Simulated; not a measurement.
# Sc2Al2O2C2Ge, PBEsol: a self-consistent calculation at fixed positions

Program: an electronic-structure code (development build), plane waves with its own PAW datasets. The cell is a crystal's, with a point defect. It was generated, and needn't be a real material.

## Input

Lengths are in Å, energies in eV and positions fractional. Keys for the starting density, mixing and convergence are left out.

```yaml
crystal:
  lattice:
    - [1.813415, 3.069718, 0.00546]
    - [-1.642414, 2.97099, 0.04338]
    - [-0.173772, -1.926736, 10.818136]
  atoms:
    - { symbol: Sc, position: [0.00686, 0.991143, 0.00197] }
    - { symbol: Sc, position: [0.488846, 0.485064, 0.498645] }
    - { symbol: Al, position: [0.725369, 0.754591, 0.214557] }
    - { symbol: Al, position: [0.25319, 0.274008, 0.785502] }
    - { symbol: O, position: [0.212683, 0.194001, 0.58909] }
    - { symbol: O, position: [0.806493, 0.800654, 0.405807] }
    - { symbol: C, position: [0.627267, 0.601817, 0.85624] }
    - { symbol: C, position: [0.383767, 0.382077, 0.146514] }
    - { symbol: Ge, position: [0.087794, 0.174284, 0.280115] }
kpoints:
  mp_grid: { grid: [6, 6, 2], shift: [0.0, 0.0, 0.0] }
magnetization:
  spin_polarized: false
scf:
  occupations: { method: fermi_dirac, width: 0.0274 }
  lower_state_search: "off"
hamiltonian:
  pseudopotentials: { kind: paw }
  xc: pbesol
basis:
  ecutwfc: 420
```

## Result

- Free energy: -11138.8502 eV per cell, -1237.6500 eV per atom (its zero depends on the PAW datasets)
- Energy extrapolated to zero smearing: -11138.8472 eV per cell
- Valence electrons: 62
- k-points at the start of the run: 40
- Spin: not polarised

Electrons near each atom are the smooth valence density's integral over a sphere (radii in Å: Sc 1.40, Al 1.40, O 0.95, C 1.06, Ge 1.40). The spheres may overlap, only waves up to 11 Å⁻¹ are summed, and the values aren't ionic charges.

| Atom | Electrons |
|---|---|
| Sc 1 | 9.59 |
| Sc 2 | 9.69 |
| Al 3 | 3.82 |
| Al 4 | 2.27 |
| O 5 | 5.64 |
| O 6 | 5.70 |
| C 7 | 3.66 |
| C 8 | 3.72 |
| Ge 9 | 13.75 |

Long-wave Fourier components of the smooth valence density, as its integral over the cell times exp(-iG·r), in electrons:

| h k l | d, Å | Re | Im |
|---|---|---|---|
| 0 0 1 | 10.831 | -6.43 | -13.7 |
| 0 0 2 | 5.416 | 5.98 | 4.67 |
| 0 0 3 | 3.610 | 0.81 | 8.95 |
| 1 0 0 | 3.055 | 7.37 | -5.79 |
| 1 0 -1 | 3.025 | 8.76 | 9.91 |
| 1 1 -1 | 2.999 | 9.48 | -0.12 |
| 1 1 0 | 2.975 | 4.05 | -8.35 |
| 0 1 0 | 2.920 | 3.69 | -8.71 |
| 0 1 -1 | 2.865 | 11.9 | 6.84 |
| 1 0 1 | 2.863 | 4.31 | -6.67 |
| 1 1 -2 | 2.812 | 7.04 | 9.75 |
| 1 0 -2 | 2.790 | 2.84 | 0.25 |
| 0 1 1 | 2.776 | 1.21 | -1.92 |
| 1 1 1 | 2.754 | 3.07 | 1.27 |

This state isn't known to be the ground state.
